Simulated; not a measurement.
# N2SbNdHo, BLYP: a self-consistent calculation at fixed positions

Program: an electronic-structure code (development build), plane waves with its own PAW datasets. The cell is a crystal's, with a point defect. It was generated, and needn't be a real material.

## Input

Lengths are in Å, energies in eV and positions fractional. Keys for the starting density, mixing and convergence are left out.

```yaml
crystal:
  lattice:
    - [-0.001984, 3.951667, -0.049827]
    - [3.905954, -0.001984, -0.042614]
    - [2.023394, 2.058338, -6.784239]
  atoms:
    - { symbol: "N", position: [0.265721, 0.743971, 0.49791] }
    - { symbol: "N", position: [0.741064, 0.231747, 0.519206] }
    - { symbol: Sb, position: [0.995486, 0.992179, 0.994717] }
    - { symbol: Nd, position: [0.332328, 0.338288, 0.300269] }
    - { symbol: Ho, position: [0.616701, 0.632211, 0.695496] }
kpoints:
  mp_grid: { grid: [5, 5, 3], shift: [0.0, 0.5, 0.5] }
magnetization:
  spin_polarized: false
scf:
  occupations: { method: gaussian, width: 0.0191 }
  lower_state_search: "off"
hamiltonian:
  pseudopotentials: { kind: paw }
  xc: blyp
basis:
  ecutwfc: 420
```

## Result

- Free energy: -25964.3828 eV per cell, -5192.8766 eV per atom (its zero depends on the PAW datasets)
- Energy extrapolated to zero smearing: -25964.3767 eV per cell
- Valence electrons: 60
- k-points at the start of the run: 38
- Spin: not polarised

Electrons near each atom are the smooth valence density's integral over a sphere (radii in Å: N 1.02, Sb 1.40, Nd 1.40, Ho 1.40). The spheres may overlap, only waves up to 11 Å⁻¹ are summed, and the values aren't ionic charges.

| Atom | Electrons |
|---|---|
| N 1 | 4.70 |
| N 2 | 4.69 |
| Sb 3 | 13.12 |
| Nd 4 | 11.58 |
| Ho 5 | 19.07 |

Long-wave Fourier components of the smooth valence density, as its integral over the cell times exp(-iG·r), in electrons:

| h k l | d, Å | Re | Im |
|---|---|---|---|
| 0 0 1 | 6.735 | -6.15 | 7.58 |
| 1 0 1 | 3.817 | -0.92 | -7.55 |
| 0 1 1 | 3.773 | -1.86 | -6.45 |
| 1 0 0 | 3.766 | -5.71 | 3.44 |
| 0 1 0 | 3.729 | -3.93 | 4.91 |
| 0 0 2 | 3.368 | -0.19 | -4.97 |
| 1 0 2 | 3.004 | 28.8 | 2.79 |
| 0 1 2 | 2.979 | 27.5 | 1.49 |
| 1 0 -1 | 2.930 | 27.6 | 5.08 |
| 0 1 -1 | 2.916 | 26.3 | 3.72 |
| 1 -1 0 | 2.779 | 20.5 | 1.93 |
| 1 1 1 | 2.775 | 19.6 | 6.38 |
| 1 1 2 | 2.596 | 5.25 | 4.89 |
| 1 -1 1 | 2.571 | 7.00 | 5.08 |

This state isn't known to be the ground state.
